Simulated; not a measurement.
# I2N2Ca4, r2SCAN: a self-consistent calculation at fixed positions

Program: an electronic-structure code (development build), plane waves with its own PAW datasets. The cell is a slab in vacuum. It was generated, and needn't be a real material.

## Input

Lengths are in Å, energies in eV and positions fractional. Keys for the starting density, mixing and convergence are left out.

```yaml
crystal:
  lattice:
    - [3.805261, 0.0, 0.0]
    - [0.089581, 21.456684, 0.0]
    - [0.0, 0.0, 18.01384304]
  atoms:
    - { symbol: I, position: [0.563185, 0.761944, 0.43499072] }
    - { symbol: I, position: [0.021453, 0.24502, 0.50820424] }
    - { symbol: "N", position: [0.640191, 0.982814, 0.57031556] }
    - { symbol: "N", position: [0.527869, 0.497584, 0.55027467] }
    - { symbol: Ca, position: [0.61467, 0.076969, 0.44420026] }
    - { symbol: Ca, position: [0.055882, 0.591627, 0.49912809] }
    - { symbol: Ca, position: [0.655263, 0.412247, 0.42968444] }
    - { symbol: Ca, position: [0.009913, 0.907248, 0.50512328] }
kpoints:
  mp_grid: { grid: [5, 1, 1], shift: [0.0, 0.0, 0.0] }
magnetization:
  spin_polarized: false
scf:
  occupations: { method: fermi_dirac }
hamiltonian:
  pseudopotentials: { kind: paw }
  xc: r2scan
basis:
  ecutwfc: 500
efield:
  axis: 3
  dipole_correction: true
```

## Result

- Free energy: -23106.0104 eV per cell, -2888.2513 eV per atom (its zero depends on the PAW datasets)
- Energy extrapolated to zero smearing: -23105.8676 eV per cell
- Valence electrons: 84
- k-points at the start of the run: 3
- Spin: not polarised

Electrons near each atom are the smooth valence density's integral over a sphere (radii in Å: I 1.40, N 1.02, Ca 1.40). The spheres may overlap, only waves up to 11 Å⁻¹ are summed, and the values aren't ionic charges.

| Atom | Electrons |
|---|---|
| I 1 | 15.06 |
| I 2 | 15.01 |
| N 3 | 4.29 |
| N 4 | 4.25 |
| Ca 5 | 8.20 |
| Ca 6 | 8.21 |
| Ca 7 | 8.21 |
| Ca 8 | 8.29 |

Long-wave Fourier components of the smooth valence density, as the integral over the cell of the density times exp(-iG·r), in electrons:

| h k l | d, Å | Re | Im |
|---|---|---|---|
| 0 1 0 | 21.457 | 2.09 | 1.40 |
| 0 0 1 | 18.014 | -78.7 | -9.11 |
| 0 1 1 | 13.796 | 1.68 | 0.27 |
| 0 1 -1 | 13.796 | -5.59 | -1.72 |
| 0 2 0 | 10.728 | -5.62 | 3.45 |
| 0 2 1 | 9.217 | 6.72 | 3.22 |
| 0 2 -1 | 9.217 | 4.59 | -8.72 |
| 0 0 2 | 9.007 | 64.5 | 15.4 |
| 0 1 2 | 8.305 | -4.90 | -2.51 |
| 0 1 -2 | 8.305 | 8.04 | 0.31 |
| 0 3 0 | 7.152 | -3.71 | 1.42 |
| 0 2 2 | 6.898 | -7.29 | -9.47 |
| 0 2 -2 | 6.898 | -4.07 | 11.4 |
| 0 3 1 | 6.647 | -10.2 | -2.71 |

This state isn't known to be the ground state.
